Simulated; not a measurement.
# Ca2In4, r2SCAN: a self-consistent calculation at fixed positions

Program: an electronic-structure code (development build), plane waves with its own PAW datasets. The cell is a known structure type with other elements put in, at an estimated volume. It was generated, and needn't be a real material.

## Input

Lengths are in Å, energies in eV and positions fractional. Keys for the starting density, mixing and convergence are left out.

```yaml
crystal:
  lattice:
    - [0.0, 4.445412, 4.445412]
    - [4.445412, 0.0, 4.445412]
    - [4.445412, 4.445412, 0.0]
  atoms:
    - { symbol: Ca, position: [0.125, 0.125, 0.125] }
    - { symbol: Ca, position: [0.875, 0.875, 0.875] }
    - { symbol: In, position: [0.5, 0.5, 0.5] }
    - { symbol: In, position: [0.0, 0.5, 0.5] }
    - { symbol: In, position: [0.5, 0.5, 0.0] }
    - { symbol: In, position: [0.5, 0.0, 0.5] }
kpoints:
  mp_grid: { grid: [4, 4, 4], shift: [0.0, 0.0, 0.0] }
magnetization:
  spin_polarized: false
scf:
  occupations: { method: methfessel_paxton, width: 0.2045 }
  lower_state_search: "off"
hamiltonian:
  pseudopotentials: { kind: paw }
  xc: r2scan
basis:
  ecutwfc: 500
```

## Result

- Free energy: -26093.2025 eV per cell, -4348.8671 eV per atom (its zero depends on the PAW datasets)
- Energy extrapolated to zero smearing: -26093.2015 eV per cell
- Valence electrons: 72
- k-points at the start of the run: 8
- Spin: not polarised

Electrons near each atom are the smooth valence density's integral over a sphere (radii in Å: Ca 1.40, In 1.40). The spheres may overlap, only waves up to 11 Å⁻¹ are summed, and the values aren't ionic charges.

| Atom | Electrons |
|---|---|
| Ca 1 | 8.31 |
| Ca 2 | 8.31 |
| In 3 | 11.42 |
| In 4 | 11.42 |
| In 5 | 11.42 |
| In 6 | 11.42 |

Long-wave Fourier components of the smooth valence density, as the integral over the cell of the density times exp(-iG·r), in electrons:

| h k l | d, Å | Re | Im |
|---|---|---|---|
| 0 0 1 | 5.133 | -10.2 | 0.00 |
| 0 1 0 | 5.133 | -10.2 | 0.00 |
| 1 0 0 | 5.133 | -10.2 | 0.00 |
| 1 1 1 | 5.133 | 10.2 | 0.00 |
| 0 1 -1 | 3.143 | 11.4 | 0.00 |
| 1 0 -1 | 3.143 | 11.4 | 0.00 |
| 1 1 2 | 3.143 | -11.4 | 0.00 |
| 1 -1 0 | 3.143 | 11.4 | 0.00 |
| 1 2 1 | 3.143 | -11.4 | 0.00 |
| 2 1 1 | 3.143 | -11.4 | 0.00 |
| 0 1 2 | 2.681 | -20.7 | 0.00 |
| 0 2 1 | 2.681 | -20.7 | 0.00 |
| 1 0 2 | 2.681 | -20.7 | 0.00 |
| 1 1 -1 | 2.681 | 20.7 | 0.00 |

This state isn't known to be the ground state.
